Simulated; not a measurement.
# O6KClAs4Na, PBE: a self-consistent calculation at fixed positions

Program: an electronic-structure code (development build), plane waves with its own PAW datasets. The cell is a crystal's, with a point defect. It was generated, and needn't be a real material.

## Input

Lengths are in Å, energies in eV and positions fractional. Keys for the starting density, mixing and convergence are left out.

```yaml
crystal:
  lattice:
    - [5.427156, 0.074023, 0.091746]
    - [-2.649472, 4.483594, 0.023237]
    - [0.155122, 0.134926, 9.54698]
  atoms:
    - { symbol: O, position: [0.505366, 0.039279, 0.315617] }
    - { symbol: O, position: [0.502602, 0.48852, 0.306069] }
    - { symbol: O, position: [0.002584, 0.513987, 0.317121] }
    - { symbol: O, position: [0.983859, 0.490824, 0.689049] }
    - { symbol: O, position: [0.505063, 0.503781, 0.684507] }
    - { symbol: O, position: [0.514082, 0.99603, 0.680952] }
    - { symbol: K, position: [0.982929, 0.997285, 0.506295] }
    - { symbol: Cl, position: [0.008512, 0.011336, 0.009894] }
    - { symbol: As, position: [0.348786, 0.678563, 0.217174] }
    - { symbol: As, position: [0.680411, 0.330891, 0.201682] }
    - { symbol: As, position: [0.336797, 0.658055, 0.8005] }
    - { symbol: As, position: [0.66706, 0.336304, 0.803888] }
    - { symbol: Na, position: [0.491171, 0.591394, 0.001392] }
kpoints:
  mp_grid: { grid: [4, 4, 2], shift: [0.5, 0.5, 0.0] }
magnetization:
  spin_polarized: false
scf:
  occupations: { method: fermi_dirac }
  lower_state_search: "off"
hamiltonian:
  pseudopotentials: { kind: paw }
  xc: pbe
basis:
  ecutwfc: 420
```

## Result

- Free energy: -26930.3198 eV per cell, -2071.5631 eV per atom (its zero depends on the PAW datasets)
- Energy extrapolated to zero smearing: -26930.2512 eV per cell
- Valence electrons: 121
- k-points at the start of the run: 16
- Spin: not polarised

Electrons near each atom are the smooth valence density's integral over a sphere (radii in Å: O 0.95, K 1.40, Cl 1.28, As 1.40, Na 1.40). The spheres may overlap, only waves up to 11 Å⁻¹ are summed, and the values aren't ionic charges.

| Atom | Electrons |
|---|---|
| O 1 | 5.80 |
| O 2 | 5.76 |
| O 3 | 5.67 |
| O 4 | 5.65 |
| O 5 | 5.68 |
| O 6 | 5.63 |
| K 7 | 7.77 |
| Cl 8 | 6.18 |
| As 9 | 14.85 |
| As 10 | 15.15 |
| As 11 | 14.62 |
| As 12 | 14.60 |
| Na 13 | 8.90 |

Long-wave Fourier components of the smooth valence density, as its integral over the cell times exp(-iG·r), in electrons:

| h k l | d, Å | Re | Im |
|---|---|---|---|
| 0 0 1 | 9.540 | 9.39 | -0.73 |
| 0 0 2 | 4.770 | -43.0 | 1.31 |
| 1 0 0 | 4.707 | -31.1 | 2.69 |
| 1 -1 0 | 4.596 | -16.5 | 4.67 |
| 0 1 0 | 4.518 | -29.2 | 2.72 |
| 1 0 1 | 4.295 | -11.9 | -0.10 |
| 1 -1 1 | 4.161 | 0.82 | 5.22 |
| 1 0 -1 | 4.150 | -11.3 | -0.73 |
| 0 1 1 | 4.129 | -11.1 | 1.67 |
| 1 -1 -1 | 4.119 | 3.69 | 2.17 |
| 0 1 -1 | 4.039 | -10.3 | 4.12 |
| 1 0 2 | 3.425 | 29.5 | -2.23 |
| 1 -1 2 | 3.331 | 38.7 | 1.92 |
| 0 1 2 | 3.328 | 27.7 | 0.12 |

This state isn't known to be the ground state.
